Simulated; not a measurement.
# Sn4Co4Y4, PBE: a self-consistent calculation at fixed positions

Program: an electronic-structure code (development build), plane waves with its own PAW datasets. The cell is a known structure type with other elements put in, at an estimated volume. It was generated, and needn't be a real material.

## Input

Lengths are in Å, energies in eV and positions fractional. Keys for the starting density, mixing and convergence are left out.

```yaml
crystal:
  lattice:
    - [7.215776, 0.0, 0.0]
    - [0.0, 4.498356, 0.0]
    - [0.0, 0.0, 7.761889]
  atoms:
    - { symbol: Sn, position: [0.301, 0.25, 0.41] }
    - { symbol: Sn, position: [0.199, 0.75, 0.91] }
    - { symbol: Sn, position: [0.801, 0.25, 0.09] }
    - { symbol: Sn, position: [0.699, 0.75, 0.59] }
    - { symbol: Co, position: [0.199, 0.25, 0.09] }
    - { symbol: Co, position: [0.301, 0.75, 0.59] }
    - { symbol: Co, position: [0.699, 0.25, 0.41] }
    - { symbol: Co, position: [0.801, 0.75, 0.91] }
    - { symbol: "Y", position: [0.0, 0.25, 0.7] }
    - { symbol: "Y", position: [0.5, 0.75, 0.2] }
    - { symbol: "Y", position: [0.5, 0.25, 0.8] }
    - { symbol: "Y", position: [0.0, 0.75, 0.3] }
kpoints:
  mp_grid: { grid: [3, 4, 3], shift: [0.5, 0.5, 0.0] }
magnetization:
  spin_polarized: false
scf:
  occupations: { method: fermi_dirac }
  lower_state_search: "off"
hamiltonian:
  pseudopotentials: { kind: paw }
  xc: pbe
basis:
  ecutwfc: 420
```

## Result

- Free energy: -60001.8779 eV per cell, -5000.1565 eV per atom (its zero depends on the PAW datasets)
- Energy extrapolated to zero smearing: -60001.6789 eV per cell
- Valence electrons: 168
- k-points at the start of the run: 8
- Spin: not polarised

Electrons near each atom are the smooth valence density's integral over a sphere (radii in Å: Sn 1.40, Co 1.39, Y 1.40). The spheres may overlap, only waves up to 11 Å⁻¹ are summed, and the values aren't ionic charges.

| Atom | Electrons |
|---|---|
| Sn 1 | 12.47 |
| Sn 2 | 12.47 |
| Sn 3 | 12.47 |
| Sn 4 | 12.47 |
| Co 5 | 16.54 |
| Co 6 | 16.54 |
| Co 7 | 16.54 |
| Co 8 | 16.54 |
| Y 9 | 8.88 |
| Y 10 | 8.88 |
| Y 11 | 8.88 |
| Y 12 | 8.88 |

Long-wave Fourier components of the smooth valence density, as its integral over the cell times exp(-iG·r), in electrons:

| h k l | d, Å | Re | Im |
|---|---|---|---|
| 1 0 1 | 5.285 | 18.3 | 0.00 |
| 1 0 -1 | 5.285 | 18.3 | 0.00 |
| 0 1 1 | 3.892 | -25.8 | 0.00 |
| 0 1 -1 | 3.892 | 25.8 | 0.00 |
| 0 0 2 | 3.881 | 19.0 | 0.00 |
| 2 0 0 | 3.608 | -49.2 | 0.00 |
| 1 1 1 | 3.425 | -14.0 | 0.00 |
| 1 1 -1 | 3.425 | -14.0 | 0.00 |
| 1 -1 1 | 3.425 | 14.0 | 0.00 |
| 1 -1 -1 | 3.425 | 14.0 | 0.00 |
| 1 0 2 | 3.418 | -15.1 | 0.00 |
| 1 0 -2 | 3.418 | 15.1 | 0.00 |
| 2 0 1 | 3.272 | -5.61 | 0.00 |
| 2 0 -1 | 3.272 | 5.61 | 0.00 |

This state isn't known to be the ground state.
